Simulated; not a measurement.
# Pb2CoTeO6, PBE: a self-consistent calculation at fixed positions

Program: an electronic-structure code (development build), plane waves with its own PAW datasets. The cell is disordered. It was generated, and needn't be a real material.

## Input

Lengths are in Å, energies in eV and positions fractional. Keys for the starting density, mixing and convergence are left out.

```yaml
crystal:
  lattice:
    - [4.673518, 0.187587, -0.76326]
    - [-0.613005, 5.482461, 0.735386]
    - [1.005976, -0.132544, 5.104511]
  atoms:
    - { symbol: Pb, position: [0.460517, 0.269698, 0.078232] }
    - { symbol: Pb, position: [0.224164, 0.754063, 0.027053] }
    - { symbol: Co, position: [0.490902, 0.058181, 0.595424] }
    - { symbol: Te, position: [0.010849, 0.348539, 0.697033] }
    - { symbol: O, position: [0.016438, 0.056404, 0.352524] }
    - { symbol: O, position: [0.166871, 0.744906, 0.498149] }
    - { symbol: O, position: [0.767642, 0.67377, 0.473259] }
    - { symbol: O, position: [0.921739, 0.917155, 0.694538] }
    - { symbol: O, position: [0.699144, 0.902169, 0.193735] }
    - { symbol: O, position: [0.698254, 0.634573, 0.837836] }
kpoints:
  mp_grid: { grid: [4, 3, 4], shift: [0.5, 0.0, 0.0] }
magnetization:
  spin_polarized: false
scf:
  occupations: { method: fermi_dirac }
  lower_state_search: "off"
hamiltonian:
  pseudopotentials: { kind: paw }
  xc: pbe
basis:
  ecutwfc: 420
```

## Result

- Free energy: -39299.8346 eV per cell, -3929.9835 eV per atom (its zero depends on the PAW datasets)
- Energy extrapolated to zero smearing: -39299.7042 eV per cell
- Valence electrons: 97
- k-points at the start of the run: 24
- Spin: not polarised

Electrons near each atom are the smooth valence density's integral over a sphere (radii in Å: Pb 1.40, Co 1.39, Te 1.40, O 0.95). The spheres may overlap, only waves up to 11 Å⁻¹ are summed, and the values aren't ionic charges.

| Atom | Electrons |
|---|---|
| Pb 1 | 12.03 |
| Pb 2 | 11.96 |
| Co 3 | 16.17 |
| Te 4 | 13.94 |
| O 5 | 5.38 |
| O 6 | 5.43 |
| O 7 | 5.32 |
| O 8 | 5.41 |
| O 9 | 5.39 |
| O 10 | 5.44 |

Long-wave Fourier components of the smooth valence density, as its integral over the cell times exp(-iG·r), in electrons:

| h k l | d, Å | Re | Im |
|---|---|---|---|
| 0 1 0 | 5.522 | 13.5 | 2.17 |
| 0 0 1 | 5.182 | -7.33 | 13.0 |
| 1 0 0 | 4.716 | -1.24 | -1.99 |
| 0 1 1 | 3.953 | -6.21 | -2.15 |
| 1 -1 0 | 3.765 | -8.68 | -7.57 |
| 0 1 -1 | 3.625 | -16.4 | 5.90 |
| 1 0 1 | 3.559 | -9.40 | -0.28 |
| 1 1 0 | 3.430 | -11.7 | 6.92 |
| 1 0 -1 | 3.421 | -3.88 | -12.1 |
| 1 -1 -1 | 3.086 | 7.44 | 7.31 |
| 1 -1 1 | 3.007 | 2.96 | -10.2 |
| 1 1 1 | 2.976 | 21.4 | -7.15 |
| 0 2 0 | 2.761 | -7.66 | -0.89 |
| 1 1 -1 | 2.758 | 4.13 | 15.6 |

This state isn't known to be the ground state.
